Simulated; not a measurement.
# S2Tb2Si2, PBE +U: a self-consistent calculation at fixed positions

Program: an electronic-structure code (development build), plane waves with its own PAW datasets. The cell is a known structure type with other elements put in, then strained and with its atoms displaced. It was generated, and needn't be a real material.

## Input

Lengths are in Å, energies in eV and positions fractional. Keys for the starting density, mixing and convergence are left out.

```yaml
crystal:
  lattice:
    - [4.125908, -0.005651, -0.009526]
    - [-0.005651, 4.166366, -0.013657]
    - [-0.017988, -0.025789, 7.900844]
  atoms:
    - { symbol: S, position: [0.662731, 0.212077, 0.04519], spin: 0.0 }
    - { symbol: S, position: [0.277747, 0.805475, 0.966878], spin: 0.0 }
    - { symbol: Tb, position: [0.133163, 0.197559, 0.626659], spin: 6.0 }
    - { symbol: Tb, position: [0.778872, 0.782127, 0.359802], spin: 6.0 }
    - { symbol: Si, position: [0.297176, 0.248275, 0.294902], spin: 0.0 }
    - { symbol: Si, position: [0.666139, 0.852142, 0.761098], spin: 0.0 }
kpoints:
  mp_grid: { grid: [4, 4, 3], shift: [0.5, 0.5, 0.0] }
magnetization:
  spin_polarized: true
scf:
  occupations: { method: gaussian, width: 0.0203 }
hamiltonian:
  pseudopotentials: { kind: paw }
  xc: pbe
  hubbard:
    projectors: all-electron-ortho-atomic
    sites: [{ species: Tb, l: f, u: 6.62, j: 0.87 }]
basis:
  ecutwfc: 420
```

## Result

- Free energy: -22962.3831 eV per cell, -3827.0638 eV per atom (its zero depends on the PAW datasets)
- Energy extrapolated to zero smearing: -22962.3826 eV per cell
- Valence electrons: 58
- k-points at the start of the run: 24
- Spin: collinear
- Total spin moment of the cell: about 12.5 μB

Electrons near each atom are the smooth valence density's integral over a sphere (radii in Å: S 1.32, Tb 1.40, Si 1.40). The spheres may overlap, only waves up to 11 Å⁻¹ are summed, and the values aren't ionic charges. The spin moments are the program's own, from other spheres that don't overlap.

| Atom | Electrons | Spin moment, μB |
|---|---|---|
| S 1 | 5.17 | -0.01 |
| S 2 | 5.20 | -0.01 |
| Tb 3 | 16.81 | 6.06 |
| Tb 4 | 16.71 | 6.07 |
| Si 5 | 3.26 | -0.04 |
| Si 6 | 3.28 | -0.01 |

Long-wave Fourier components of the smooth valence density, as its integral over the cell times exp(-iG·r), in electrons:

| h k l | d, Å | Re | Im |
|---|---|---|---|
| 0 0 1 | 7.901 | -13.6 | -1.28 |
| 0 1 0 | 4.166 | 11.0 | -0.17 |
| 1 0 0 | 4.126 | 7.64 | 2.66 |
| 0 0 2 | 3.950 | 0.20 | 0.66 |
| 0 1 -1 | 3.695 | -17.0 | -1.02 |
| 0 1 1 | 3.675 | 11.5 | 3.13 |
| 1 0 -1 | 3.664 | -25.2 | -5.78 |
| 1 0 1 | 3.650 | 5.58 | 3.17 |
| 1 -1 0 | 2.936 | 18.0 | 4.09 |
| 1 1 0 | 2.928 | -13.7 | -4.66 |
| 0 1 -2 | 2.876 | 22.9 | -0.42 |
| 1 0 -2 | 2.860 | 14.9 | 2.66 |
| 0 1 2 | 2.857 | -22.6 | -3.05 |
| 1 0 2 | 2.847 | -17.5 | -7.55 |

This state isn't known to be the ground state. An open f shell has many self-consistent states, and a run often ends in a higher one.
